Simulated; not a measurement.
# TbIrO6Ba2, RPBE: a self-consistent calculation at fixed positions

Program: an electronic-structure code (development build), plane waves with its own PAW datasets. The cell is strained, with displaced atoms. It was generated, and needn't be a real material.

## Input

Lengths are in Å, energies in eV and positions fractional. Keys for the starting density, mixing and convergence are left out.

```yaml
crystal:
  lattice:
    - [-0.006272, 4.263635, 4.37883]
    - [4.346495, -0.011837, 4.384395]
    - [4.225336, 4.148041, 0.109321]
  atoms:
    - { symbol: Tb, position: [0.494115, 0.490734, 0.50606] }
    - { symbol: Ir, position: [0.982546, 0.009137, 0.987619] }
    - { symbol: O, position: [0.763386, 0.251229, 0.231356] }
    - { symbol: O, position: [0.237504, 0.764332, 0.235939] }
    - { symbol: O, position: [0.232887, 0.781667, 0.77486] }
    - { symbol: O, position: [0.770434, 0.218051, 0.785598] }
    - { symbol: O, position: [0.239078, 0.2169, 0.759737] }
    - { symbol: O, position: [0.768928, 0.760984, 0.239105] }
    - { symbol: Ba, position: [0.233695, 0.250798, 0.252265] }
    - { symbol: Ba, position: [0.741968, 0.757468, 0.737057] }
kpoints:
  mp_grid: { grid: [4, 4, 4], shift: [0.5, 0.0, 0.5] }
magnetization:
  spin_polarized: false
scf:
  occupations: { method: fermi_dirac }
  lower_state_search: "off"
hamiltonian:
  pseudopotentials: { kind: paw }
  xc: rpbe
basis:
  ecutwfc: 420
```

## Result

- Free energy: -37238.7923 eV per cell, -3723.8792 eV per atom (its zero depends on the PAW datasets)
- Energy extrapolated to zero smearing: -37238.3587 eV per cell
- Valence electrons: 92
- k-points at the start of the run: 32
- Spin: not polarised

Electrons near each atom are the smooth valence density's integral over a sphere (radii in Å: Tb 1.40, Ir 1.40, O 0.95, Ba 1.40). The spheres may overlap, only waves up to 11 Å⁻¹ are summed, and the values aren't ionic charges.

| Atom | Electrons |
|---|---|
| Tb 1 | 17.01 |
| Ir 2 | 16.83 |
| O 3 | 5.64 |
| O 4 | 5.63 |
| O 5 | 5.69 |
| O 6 | 5.83 |
| O 7 | 5.65 |
| O 8 | 5.65 |
| Ba 9 | 7.35 |
| Ba 10 | 7.35 |

Long-wave Fourier components of the smooth valence density, as the integral over the cell of the density times exp(-iG·r), in electrons:

| h k l | d, Å | Re | Im |
|---|---|---|---|
| 0 1 0 | 4.988 | 2.59 | -1.51 |
| 1 0 0 | 4.982 | 1.64 | 0.83 |
| 1 1 1 | 4.968 | 2.65 | 0.62 |
| 0 0 1 | 4.803 | 1.39 | 1.31 |
| 1 1 0 | 4.325 | 26.5 | 0.34 |
| 0 1 1 | 4.286 | 26.6 | 2.38 |
| 1 0 1 | 4.209 | 26.6 | 1.71 |
| 1 2 1 | 3.087 | 20.6 | 3.56 |
| 2 1 1 | 3.055 | 19.7 | 4.03 |
| 1 -1 0 | 3.050 | 19.9 | 0.93 |
| 1 0 -1 | 3.004 | 19.4 | 1.88 |
| 0 1 -1 | 2.980 | 19.4 | -2.97 |
| 1 1 2 | 2.959 | 19.2 | 5.47 |
| 2 2 1 | 2.630 | -3.28 | -0.51 |

This state isn't known to be the ground state. Spin polarisation was switched off, and a magnetic state may lie much lower.
